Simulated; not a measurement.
# Ba2Cu3Br2O4, PBE +U: a self-consistent calculation at fixed positions

Program: an electronic-structure code (development build), plane waves with its own PAW datasets. The cell is strained, with displaced atoms. It was generated, and needn't be a real material.

## Input

Lengths are in Å, energies in eV and positions fractional. Keys for the starting density, mixing and convergence are left out.

```yaml
crystal:
  lattice:
    - [-0.018997, 5.564833, 0.005087]
    - [5.553981, -0.018997, -0.002054]
    - [2.770191, 2.766234, -7.411436]
  atoms:
    - { symbol: Ba, position: [0.359962, 0.388078, 0.273083], spin: 0.0 }
    - { symbol: Ba, position: [0.642873, 0.669048, 0.723988], spin: 0.0 }
    - { symbol: Cu, position: [0.504712, 0.011936, 0.994233], spin: 1.0 }
    - { symbol: Cu, position: [0.023614, 0.517683, 0.989601], spin: 1.0 }
    - { symbol: Cu, position: [0.998967, 0.983178, 0.990316], spin: 1.0 }
    - { symbol: Br, position: [0.740352, 0.251644, 0.520707], spin: 0.0 }
    - { symbol: Br, position: [0.238631, 0.720999, 0.513646], spin: 0.0 }
    - { symbol: O, position: [0.244925, 0.238142, 0.006162], spin: 0.0 }
    - { symbol: O, position: [0.245492, 0.762761, 0.978674], spin: 0.0 }
    - { symbol: O, position: [0.74739, 0.755745, 0.000307], spin: 0.0 }
    - { symbol: O, position: [0.768394, 0.272977, 0.986925], spin: 0.0 }
kpoints:
  mp_grid: { grid: [4, 4, 3], shift: [0.0, 0.0, 0.0] }
magnetization:
  spin_polarized: true
scf:
  occupations: { method: tetrahedron }
hamiltonian:
  pseudopotentials: { kind: paw }
  xc: pbe
  hubbard:
    projectors: all-electron-ortho-atomic
    sites: [{ species: Cu, l: d, u: 5.95, j: 0.76 }]
basis:
  ecutwfc: 420
```

## Result

- Free energy: -39613.0280 eV per cell, -3601.1844 eV per atom (its zero depends on the PAW datasets)
- Valence electrons: 115
- k-points at the start of the run: 26
- Spin: collinear
- Total spin moment of the cell: about 1.0 μB

Electrons near each atom are the smooth valence density's integral over a sphere (radii in Å: Ba 1.40, Cu 1.40, Br 1.40, O 0.95). The spheres may overlap, only waves up to 11 Å⁻¹ are summed, and the values aren't ionic charges. The spin moments are the program's own, from other spheres that don't overlap.

| Atom | Electrons | Spin moment, μB |
|---|---|---|
| Ba 1 | 7.34 | 0.00 |
| Ba 2 | 7.37 | 0.00 |
| Cu 3 | 18.83 | 0.50 |
| Cu 4 | 19.19 | -0.51 |
| Cu 5 | 19.24 | 0.60 |
| Br 6 | 6.15 | 0.00 |
| Br 7 | 6.14 | 0.00 |
| O 8 | 5.63 | 0.07 |
| O 9 | 5.74 | 0.08 |
| O 10 | 5.69 | 0.07 |
| O 11 | 5.61 | 0.12 |

Long-wave Fourier components of the smooth valence density, as its integral over the cell times exp(-iG·r), in electrons:

| h k l | d, Å | Re | Im |
|---|---|---|---|
| 0 0 1 | 7.413 | 62.4 | 5.28 |
| 1 0 0 | 5.213 | 9.46 | -1.82 |
| 1 0 1 | 5.207 | 8.74 | -0.31 |
| 0 1 1 | 5.202 | 9.17 | 4.33 |
| 0 1 0 | 5.200 | 7.99 | 3.84 |
| 1 -1 0 | 3.945 | -14.4 | -0.42 |
| 1 1 1 | 3.918 | -14.3 | 3.96 |
| 0 0 2 | 3.707 | 65.3 | 4.91 |
| 1 0 -1 | 3.699 | 24.3 | -3.28 |
| 0 1 2 | 3.693 | 21.3 | 1.94 |
| 1 0 2 | 3.692 | 24.7 | 1.28 |
| 0 1 -1 | 3.691 | 25.0 | 0.36 |
| 1 -1 -1 | 3.485 | -9.44 | 0.03 |
| 1 -1 1 | 3.480 | -9.03 | -5.32 |

This state isn't known to be the ground state.
